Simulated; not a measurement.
# La2Al6, a composed functional: a self-consistent calculation at fixed positions

Program: an electronic-structure code (development build), plane waves with its own PAW datasets. The cell is a known structure type with other elements put in, then strained and with its atoms displaced. It was generated, and needn't be a real material.

## Input

Lengths are in Å, energies in eV and positions fractional. Keys for the starting density, mixing and convergence are left out.

```yaml
crystal:
  lattice:
    - [2.131129, 3.66967, 0.013319]
    - [-2.157261, 3.684758, 0.013159]
    - [0.000437, 0.041668, 11.692285]
  atoms:
    - { symbol: La, position: [0.984187, 0.962541, 0.199846] }
    - { symbol: La, position: [0.014366, 0.00696, 0.788629] }
    - { symbol: Al, position: [0.380916, 0.346112, 0.989508] }
    - { symbol: Al, position: [0.612357, 0.719379, 0.99514] }
    - { symbol: Al, position: [0.257972, 0.379914, 0.355699] }
    - { symbol: Al, position: [0.646918, 0.663847, 0.641803] }
    - { symbol: Al, position: [0.309709, 0.376379, 0.588869] }
    - { symbol: Al, position: [0.655905, 0.641454, 0.408312] }
kpoints:
  mp_grid: { grid: [3, 3, 1], shift: [0, 0, 0] }
magnetization:
  spin_polarized: false
scf:
  occupations: { method: fermi_dirac, width: 0.0131 }
hamiltonian:
  pseudopotentials: { kind: paw }
  xc:
    exchange: pbe
    correlation: pbe
    exx: [{ coeff: 0.31, omega: 0.742 }, { coeff: 0.045 }]
basis:
  ecutwfc: 420
```

## Result

The hybrid ran on the mesh above. Its free energy and density were then corrected to a 5×5×2 mesh, by adding the change that a PBE run showed between the two meshes.

- Free energy: -15738.1332 eV per cell, -1967.2667 eV per atom (its zero depends on the PAW datasets)
- Valence electrons: 40
- k-points at the start of the run: 5
- Spin: not polarised

Electrons near each atom are the smooth valence density's integral over a sphere (radii in Å: La 1.40, Al 1.40). The spheres may overlap, only waves up to 11 Å⁻¹ are summed, and the values aren't ionic charges.

| Atom | Electrons |
|---|---|
| La 1 | 8.21 |
| La 2 | 8.23 |
| Al 3 | 2.29 |
| Al 4 | 2.29 |
| Al 5 | 2.37 |
| Al 6 | 2.37 |
| Al 7 | 2.16 |
| Al 8 | 2.15 |

Long-wave Fourier components of the smooth valence density, as its integral over the cell times exp(-iG·r), in electrons:

| h k l | d, Å | Re | Im |
|---|---|---|---|
| 0 0 1 | 11.692 | 3.07 | 0.41 |
| 0 0 2 | 5.846 | -8.98 | -0.60 |
| 0 0 3 | 3.897 | -3.65 | -0.53 |
| 0 1 0 | 3.716 | 7.18 | 1.50 |
| 1 0 0 | 3.693 | 7.53 | -0.32 |
| 1 1 0 | 3.677 | 8.04 | 0.98 |
| 0 1 1 | 3.545 | 4.72 | 0.64 |
| 0 1 -1 | 3.538 | 2.87 | -0.08 |
| 1 0 1 | 3.525 | 2.81 | -0.08 |
| 1 0 -1 | 3.518 | 1.89 | 0.51 |
| 1 1 1 | 3.515 | 5.73 | 1.05 |
| 1 1 -1 | 3.501 | 0.60 | 0.10 |
| 0 1 2 | 3.141 | -6.82 | -1.14 |
| 0 1 -2 | 3.131 | -8.35 | 0.07 |

This state isn't known to be the ground state.
